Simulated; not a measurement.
# Cs7Au5O2, a composed functional: a self-consistent calculation at fixed positions

Program: an electronic-structure code (development build), plane waves with its own PAW datasets. The cell matches entry 1510553 of the Crystallography Open Database, at 1.022 times its volume per atom.

## Input

Lengths are in Å, energies in eV and positions fractional. Keys for the starting density, mixing and convergence are left out.

```yaml
crystal:
  lattice:
    - [-3.02181136, 4.82159999, 8.69469677]
    - [3.02181136, -4.82159999, 8.69469677]
    - [3.02181136, 4.82159999, -8.69469677]
  atoms:
    - { symbol: Cs, position: [0.5, 0.0, 0.5] }
    - { symbol: Cs, position: [0.789, 0.5, 0.289] }
    - { symbol: Cs, position: [0.211, 0.5, 0.711] }
    - { symbol: Au, position: [0.348, 0.348, 0.0] }
    - { symbol: Au, position: [0.652, 0.652, 0.0] }
    - { symbol: Au, position: [0.193, 0.693, 0.5] }
    - { symbol: Au, position: [0.807, 0.307, 0.5] }
    - { symbol: Cs, position: [0.388, 0.166, 0.222] }
    - { symbol: Cs, position: [0.944, 0.166, 0.778] }
    - { symbol: Cs, position: [0.612, 0.834, 0.778] }
    - { symbol: Cs, position: [0.056, 0.834, 0.222] }
    - { symbol: O, position: [0.22, 0.0, 0.22] }
    - { symbol: O, position: [0.78, 0.0, 0.78] }
    - { symbol: Au, position: [0.0, 0.0, 0.0] }
kpoints:
  mp_grid: { grid: [2, 3, 4], shift: [0.5, 0.0, 0.5] }
magnetization:
  spin_polarized: false
scf:
  occupations: { method: fermi_dirac, width: 0.1412 }
  lower_state_search: "off"
hamiltonian:
  pseudopotentials: { kind: paw }
  xc:
    exchange: { pbe: { weight: 1.0, kappa: 1.192, mu: 0.2504 } }
    correlation: pbesol
basis:
  ecutwfc: 420
```

## Result

- Free energy: -107308.3621 eV per cell, -7664.8830 eV per atom (its zero depends on the PAW datasets)
- Energy extrapolated to zero smearing: -107308.3588 eV per cell
- Valence electrons: 170
- k-points at the start of the run: 12
- Spin: not polarised

Electrons near each atom are the smooth valence density's integral over a sphere (radii in Å: Cs 1.40, Au 1.40, O 0.95). The spheres may overlap, only waves up to 11 Å⁻¹ are summed, and the values aren't ionic charges.

| Atom | Electrons |
|---|---|
| Cs 1 | 6.73 |
| Cs 2 | 6.71 |
| Cs 3 | 6.71 |
| Au 4 | 17.76 |
| Au 5 | 17.76 |
| Au 6 | 17.79 |
| Au 7 | 17.79 |
| Cs 8 | 6.71 |
| Cs 9 | 6.71 |
| Cs 10 | 6.71 |
| Cs 11 | 6.71 |
| O 12 | 5.57 |
| O 13 | 5.57 |
| Au 14 | 17.86 |

Long-wave Fourier components of the smooth valence density, as its integral over the cell times exp(-iG·r), in electrons:

| h k l | d, Å | Re | Im |
|---|---|---|---|
| 1 1 -1 | 8.695 | -1.32 | 0.00 |
| 0 1 -1 | 8.433 | 10.7 | 0.00 |
| 1 0 0 | 8.433 | 10.7 | 0.00 |
| 0 1 0 | 5.709 | 3.64 | 0.00 |
| 1 0 -1 | 5.709 | 3.64 | 0.00 |
| 0 0 1 | 5.121 | 13.4 | 0.00 |
| 1 -1 0 | 5.121 | 13.4 | 0.00 |
| 1 2 -2 | 4.968 | 13.5 | 0.00 |
| 2 1 -1 | 4.968 | 13.5 | 0.00 |
| 1 -1 1 | 4.822 | 42.7 | 0.00 |
| 0 2 -1 | 4.412 | 20.4 | 0.00 |
| 1 1 0 | 4.412 | 20.4 | 0.00 |
| 1 1 -2 | 4.412 | 20.4 | 0.00 |
| 2 0 -1 | 4.412 | 20.4 | 0.00 |

This state isn't known to be the ground state.
